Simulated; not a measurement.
# Bi2O8PbNb2, r2SCAN +U: a self-consistent calculation at fixed positions

Program: an electronic-structure code (development build), plane waves with its own PAW datasets. The cell is a crystal's, with a point defect. It was generated, and needn't be a real material.

## Input

Lengths are in Å, energies in eV and positions fractional. Keys for the starting density, mixing and convergence are left out.

```yaml
crystal:
  lattice:
    - [-2.802796, 2.796834, -0.013456]
    - [2.74549, -0.119619, 12.953066]
    - [2.75842, 2.752547, -0.028566]
  atoms:
    - { symbol: Bi, position: [0.203525, 0.401863, 0.808248] }
    - { symbol: Bi, position: [0.805806, 0.60238, 0.18262] }
    - { symbol: O, position: [0.244091, 0.498358, 0.250963] }
    - { symbol: O, position: [0.497867, 0.999434, 0.491433] }
    - { symbol: Pb, position: [0.980873, 0.99958, 0.988339] }
    - { symbol: O, position: [0.077027, 0.174752, 0.405216] }
    - { symbol: O, position: [0.434504, 0.827055, 0.068586] }
    - { symbol: Nb, position: [0.422675, 0.82236, 0.582057] }
    - { symbol: Nb, position: [0.589539, 0.173545, 0.376447] }
    - { symbol: O, position: [0.328765, 0.650648, 0.693103] }
    - { symbol: O, position: [0.682593, 0.357102, 0.327113] }
    - { symbol: O, position: [0.57342, 0.179174, 0.919404] }
    - { symbol: O, position: [0.746075, 0.497971, 0.744651] }
kpoints:
  mp_grid: { grid: [5, 2, 5], shift: [0.5, 0.5, 0.5] }
magnetization:
  spin_polarized: false
scf:
  occupations: { method: gaussian, width: 0.0929 }
  lower_state_search: "off"
hamiltonian:
  pseudopotentials: { kind: paw }
  xc: r2scan
  hubbard:
    projectors: all-electron-ortho-atomic
    sites: [{ species: Nb, l: d, u_eff: 1.96 }]
total_charge: 2
basis:
  ecutwfc: 500
```

## Result

- Free energy: -50433.5327 eV per cell, -3879.5025 eV per atom (its zero depends on the PAW datasets)
- Energy extrapolated to zero smearing: -50433.5160 eV per cell
- Valence electrons: 116
- k-points at the start of the run: 25
- Spin: not polarised

Electrons near each atom are the smooth valence density's integral over a sphere (radii in Å: Bi 1.40, O 0.95, Pb 1.40, Nb 1.40). The spheres may overlap, only waves up to 11 Å⁻¹ are summed, and the values aren't ionic charges.

| Atom | Electrons |
|---|---|
| Bi 1 | 12.39 |
| Bi 2 | 12.38 |
| O 3 | 5.57 |
| O 4 | 5.57 |
| Pb 5 | 11.66 |
| O 6 | 5.74 |
| O 7 | 5.76 |
| Nb 8 | 11.10 |
| Nb 9 | 11.70 |
| O 10 | 5.44 |
| O 11 | 5.38 |
| O 12 | 5.81 |
| O 13 | 5.57 |

Eigenvalues of the Hubbard occupation matrices (for one spin):

- Nb 8 4d: 0.18 0.20 0.25 0.34 0.54
- Nb 9 4d: 0.22 0.25 0.28 0.32 0.35

Long-wave Fourier components of the smooth valence density, as its integral over the cell times exp(-iG·r), in electrons:

| h k l | d, Å | Re | Im |
|---|---|---|---|
| 0 1 0 | 12.959 | -3.78 | -4.87 |
| 0 2 0 | 6.480 | 10.5 | -4.44 |
| 0 3 0 | 4.320 | -12.0 | -0.44 |
| 1 -1 0 | 3.918 | -12.3 | 4.76 |
| 1 0 0 | 3.910 | -13.2 | -0.62 |
| 0 0 1 | 3.861 | -0.92 | -3.33 |
| 0 1 1 | 3.845 | -6.90 | 1.37 |
| 1 -2 0 | 3.609 | 1.64 | 6.02 |
| 1 1 0 | 3.590 | -1.11 | -4.00 |
| 0 1 -1 | 3.571 | 1.17 | 5.19 |
| 0 2 1 | 3.533 | -2.56 | 4.06 |
| 0 4 0 | 3.240 | -7.88 | 6.71 |
| 1 -3 0 | 3.157 | 30.0 | 1.55 |
| 0 2 -1 | 3.137 | 21.3 | -0.44 |

This state isn't known to be the ground state.
